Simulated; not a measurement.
# SbNCa3, r2SCAN: a self-consistent calculation at fixed positions

Program: an electronic-structure code (development build), plane waves with its own PAW datasets. The cell is a known structure type with other elements put in, then strained and with its atoms displaced. It was generated, and needn't be a real material.

## Input

Lengths are in Å, energies in eV and positions fractional. Keys for the starting density, mixing and convergence are left out.

```yaml
crystal:
  lattice:
    - [4.90627, -0.006544, -0.118887]
    - [-0.006544, 4.880409, -0.182069]
    - [-0.118887, -0.182069, 4.863737]
  atoms:
    - { symbol: Sb, position: [0.47944, 0.488928, 0.494] }
    - { symbol: "N", position: [0.008833, 0.016219, 0.003976] }
    - { symbol: Ca, position: [0.9931, 0.494594, 0.499823] }
    - { symbol: Ca, position: [0.516967, 0.007897, 0.518261] }
    - { symbol: Ca, position: [0.50861, 0.499125, 0.008777] }
kpoints:
  mp_grid: { grid: [4, 4, 4], shift: [0.0, 0.0, 0.5] }
magnetization:
  spin_polarized: false
scf:
  occupations: { method: fermi_dirac }
  lower_state_search: "off"
hamiltonian:
  pseudopotentials: { kind: paw }
  xc: r2scan
basis:
  ecutwfc: 500
```

## Result

- Free energy: -12341.0512 eV per cell, -2468.2102 eV per atom (its zero depends on the PAW datasets)
- Energy extrapolated to zero smearing: -12341.0492 eV per cell
- Valence electrons: 50
- k-points at the start of the run: 32
- Spin: not polarised

Electrons near each atom are the smooth valence density's integral over a sphere (radii in Å: Sb 1.40, N 1.02, Ca 1.40). The spheres may overlap, only waves up to 11 Å⁻¹ are summed, and the values aren't ionic charges.

| Atom | Electrons |
|---|---|
| Sb 1 | 14.25 |
| N 2 | 4.30 |
| Ca 3 | 8.87 |
| Ca 4 | 8.88 |
| Ca 5 | 8.89 |

Long-wave Fourier components of the smooth valence density, as the integral over the cell of the density times exp(-iG·r), in electrons:

| h k l | d, Å | Re | Im |
|---|---|---|---|
| 1 0 0 | 4.902 | -15.2 | -0.28 |
| 0 1 0 | 4.870 | -15.3 | -2.01 |
| 0 0 1 | 4.849 | -15.2 | -0.13 |
| 0 1 -1 | 3.572 | 8.05 | -0.56 |
| 1 0 -1 | 3.535 | 7.95 | 0.59 |
| 1 -1 0 | 3.464 | 7.83 | 0.70 |
| 1 1 0 | 3.446 | 7.67 | 1.58 |
| 1 0 1 | 3.366 | 7.41 | 0.40 |
| 0 1 1 | 3.315 | 7.55 | 2.09 |
| 1 1 -1 | 2.932 | 11.1 | -1.60 |
| 1 -1 1 | 2.844 | 10.7 | -2.22 |
| 1 -1 -1 | 2.794 | 10.6 | 0.36 |
| 1 1 1 | 2.700 | 10.2 | -3.96 |
| 2 0 0 | 2.451 | 23.5 | 0.47 |

This state isn't known to be the ground state.
